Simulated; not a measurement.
# Ti2Te2, a composed functional: a self-consistent calculation at fixed positions

Program: an electronic-structure code (development build), plane waves with its own PAW datasets. The cell is strained, with displaced atoms. It was generated, and needn't be a real material.

## Input

Lengths are in Å, energies in eV and positions fractional. Keys for the starting density, mixing and convergence are left out.

```yaml
crystal:
  lattice:
    - [1.877003, 3.223132, 0.020811]
    - [-1.848639, 3.206756, 0.001492]
    - [0.032199, 0.021462, 6.357989]
  atoms:
    - { symbol: Ti, position: [0.970126, 0.989925, 0.999744] }
    - { symbol: Ti, position: [0.981063, 0.025426, 0.507418] }
    - { symbol: Te, position: [0.332765, 0.355322, 0.307338] }
    - { symbol: Te, position: [0.618146, 0.693389, 0.717232] }
kpoints:
  mp_grid: { grid: [6, 6, 3], shift: [0.5, 0.0, 0.5] }
magnetization:
  spin_polarized: false
scf:
  occupations: { method: fermi_dirac }
  lower_state_search: "off"
hamiltonian:
  pseudopotentials: { kind: paw }
  xc: { exchange: r2scan, correlation: pbe }
basis:
  ecutwfc: 500
```

## Result

- Free energy: -18997.8003 eV per cell, -4749.4501 eV per atom (its zero depends on the PAW datasets)
- Energy extrapolated to zero smearing: -18997.7270 eV per cell
- Valence electrons: 56
- k-points at the start of the run: 54
- Spin: not polarised

Electrons near each atom are the smooth valence density's integral over a sphere (radii in Å: Ti 1.40, Te 1.40). The spheres may overlap, only waves up to 11 Å⁻¹ are summed, and the values aren't ionic charges.

| Atom | Electrons |
|---|---|
| Ti 1 | 10.79 |
| Ti 2 | 11.72 |
| Te 3 | 14.58 |
| Te 4 | 14.58 |

Long-wave Fourier components of the smooth valence density, as its integral over the cell times exp(-iG·r), in electrons:

| h k l | d, Å | Re | Im |
|---|---|---|---|
| 0 0 1 | 6.358 | -7.79 | 1.11 |
| 1 0 0 | 3.236 | 3.00 | 0.44 |
| 1 1 0 | 3.215 | 7.71 | 1.59 |
| 0 1 0 | 3.211 | 5.77 | 0.73 |
| 0 0 2 | 3.179 | -1.29 | 1.92 |
| 1 0 1 | 2.898 | -10.7 | 0.02 |
| 1 1 1 | 2.877 | 17.6 | 1.04 |
| 0 1 -1 | 2.873 | 17.5 | -0.10 |
| 1 0 -1 | 2.869 | 16.1 | 3.94 |
| 1 1 -1 | 2.861 | -14.4 | 0.61 |
| 0 1 1 | 2.860 | -12.3 | 4.84 |
| 1 0 2 | 2.282 | 24.5 | 1.21 |
| 1 1 2 | 2.268 | 8.42 | 1.02 |
| 0 1 -2 | 2.265 | 10.3 | -0.07 |

This state isn't known to be the ground state.
